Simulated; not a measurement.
# F4K2Os, a composed functional: a self-consistent calculation at fixed positions

Program: an electronic-structure code (development build), plane waves with its own PAW datasets. The cell is a known structure type with other elements put in, at an estimated volume. It was generated, and needn't be a real material.

## Input

Lengths are in Å, energies in eV and positions fractional. Keys for the starting density, mixing and convergence are left out.

```yaml
crystal:
  lattice:
    - [0.0, 4.13940814, 0.0]
    - [4.13940814, 0.0, 0.0]
    - [2.06970357, 2.06970357, -6.35334733]
  atoms:
    - { symbol: F, position: [0.0, 0.5, 0.0] }
    - { symbol: F, position: [0.5, 0.0, 0.0] }
    - { symbol: K, position: [0.3569, 0.3569, 0.2862] }
    - { symbol: K, position: [0.6431, 0.6431, 0.7138] }
    - { symbol: Os, position: [0.0, 0.0, 0.0] }
    - { symbol: F, position: [0.1523, 0.1523, 0.6954] }
    - { symbol: F, position: [0.8477, 0.8477, 0.3046] }
kpoints:
  mp_grid: { grid: [5, 5, 3], shift: [0.5, 0.5, 0.5] }
magnetization:
  spin_polarized: false
scf:
  occupations: { method: fermi_dirac, width: 0.0178 }
  lower_state_search: "off"
hamiltonian:
  pseudopotentials: { kind: paw }
  xc:
    exchange: { pbe: { weight: 1.0, kappa: 0.934, mu: 0.1954 } }
    correlation: lda
basis:
  ecutwfc: 420
```

## Result

- Free energy: -17810.0701 eV per cell, -2544.2957 eV per atom (its zero depends on the PAW datasets)
- Energy extrapolated to zero smearing: -17810.0701 eV per cell
- Valence electrons: 62
- k-points at the start of the run: 24
- Spin: not polarised

Electrons near each atom are the smooth valence density's integral over a sphere (radii in Å: F 0.96, K 1.40, Os 1.40). The spheres may overlap, only waves up to 11 Å⁻¹ are summed, and the values aren't ionic charges.

| Atom | Electrons |
|---|---|
| F 1 | 6.80 |
| F 2 | 6.80 |
| K 3 | 7.86 |
| K 4 | 7.86 |
| Os 5 | 15.35 |
| F 6 | 6.79 |
| F 7 | 6.79 |

Long-wave Fourier components of the smooth valence density, as its integral over the cell times exp(-iG·r), in electrons:

| h k l | d, Å | Re | Im |
|---|---|---|---|
| 0 0 1 | 6.353 | 19.3 | 0.00 |
| 0 1 0 | 3.936 | 10.7 | 0.00 |
| 1 0 0 | 3.936 | 10.7 | 0.00 |
| 0 1 1 | 3.936 | 10.7 | 0.00 |
| 1 0 1 | 3.936 | 10.7 | 0.00 |
| 0 0 2 | 3.177 | 2.48 | 0.00 |
| 0 1 2 | 2.960 | 7.45 | 0.00 |
| 1 0 2 | 2.960 | 7.45 | 0.00 |
| 0 1 -1 | 2.960 | 7.45 | 0.00 |
| 1 0 -1 | 2.960 | 7.45 | 0.00 |
| 1 1 1 | 2.927 | 19.0 | 0.00 |
| 1 -1 0 | 2.927 | 19.0 | 0.00 |
| 1 1 2 | 2.658 | -7.72 | 0.00 |
| 1 1 0 | 2.658 | -7.72 | 0.00 |

This state isn't known to be the ground state.
